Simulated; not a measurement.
# O4Cu4Cs4, PBE +U: a self-consistent calculation at fixed positions

Program: an electronic-structure code (development build), plane waves with its own PAW datasets. The cell matches entry 1536958 of the Crystallography Open Database, at 0.992 times its volume per atom.

## Input

Lengths are in Å, energies in eV and positions fractional. Keys for the starting density, mixing and convergence are left out.

```yaml
crystal:
  lattice:
    - [5.88263853, 0.0, 0.0]
    - [2.94131927, -5.10480194, -5.07189347]
    - [2.94131927, 5.10480194, -5.07189347]
  atoms:
    - { symbol: O, position: [0.125, 0.0011, 0.7489] }
    - { symbol: O, position: [0.625, 0.5011, 0.2489] }
    - { symbol: O, position: [0.375, 0.4989, 0.7511] }
    - { symbol: O, position: [0.875, 0.9989, 0.2511] }
    - { symbol: Cu, position: [0.0, 0.0, 0.0] }
    - { symbol: Cu, position: [0.5, 0.5, 0.5] }
    - { symbol: Cu, position: [0.25, 0.75, 0.75] }
    - { symbol: Cu, position: [0.75, 0.25, 0.25] }
    - { symbol: Cs, position: [0.125, 0.5465, 0.2035] }
    - { symbol: Cs, position: [0.625, 0.0465, 0.7035] }
    - { symbol: Cs, position: [0.375, 0.9535, 0.2965] }
    - { symbol: Cs, position: [0.875, 0.4535, 0.7965] }
kpoints:
  mp_grid: { grid: [4, 3, 3], shift: [0.5, 0.0, 0.0] }
magnetization:
  spin_polarized: true
scf:
  occupations: { method: gaussian, width: 0.0641 }
hamiltonian:
  pseudopotentials: { kind: paw }
  xc: pbe
  hubbard:
    projectors: all-electron-ortho-atomic
    sites: [{ species: Cu, l: d, u_eff: 3.34 }]
basis:
  ecutwfc: 420
```

## Result

- Free energy: -51452.9909 eV per cell, -4287.7492 eV per atom (its zero depends on the PAW datasets)
- Energy extrapolated to zero smearing: -51452.9909 eV per cell
- Valence electrons: 136
- k-points at the start of the run: 12
- Spin: collinear, with every site's spin moment under 0.01 μB

Electrons near each atom are the smooth valence density's integral over a sphere (radii in Å: O 0.95, Cu 1.40, Cs 1.40). The spheres may overlap, only waves up to 11 Å⁻¹ are summed, and the values aren't ionic charges.

| Atom | Electrons |
|---|---|
| O 1 | 5.66 |
| O 2 | 5.66 |
| O 3 | 5.66 |
| O 4 | 5.66 |
| Cu 5 | 19.34 |
| Cu 6 | 19.34 |
| Cu 7 | 19.34 |
| Cu 8 | 19.34 |
| Cs 9 | 6.71 |
| Cs 10 | 6.71 |
| Cs 11 | 6.71 |
| Cs 12 | 6.71 |

Long-wave Fourier components of the smooth valence density, as its integral over the cell times exp(-iG·r), in electrons:

| h k l | d, Å | Re | Im |
|---|---|---|---|
| 0 1 -1 | 5.105 | 55.0 | 0.00 |
| 1 0 1 | 5.097 | 73.3 | 0.00 |
| 1 1 0 | 5.097 | 73.3 | 0.00 |
| 0 0 2 | 3.598 | -33.8 | 0.00 |
| 0 2 0 | 3.598 | 33.8 | 0.00 |
| 1 0 -1 | 3.595 | 0.17 | 0.00 |
| 1 1 2 | 3.595 | 0.17 | 0.00 |
| 1 2 1 | 3.595 | -0.17 | 0.00 |
| 1 -1 0 | 3.595 | -0.17 | 0.00 |
| 1 2 -1 | 2.946 | 56.2 | 0.00 |
| 1 -1 2 | 2.946 | 56.2 | 0.00 |
| 2 1 1 | 2.941 | 86.6 | 0.00 |
| 0 2 -2 | 2.552 | 34.6 | 0.00 |
| 2 0 2 | 2.549 | 48.7 | 0.00 |

This state isn't known to be the ground state.
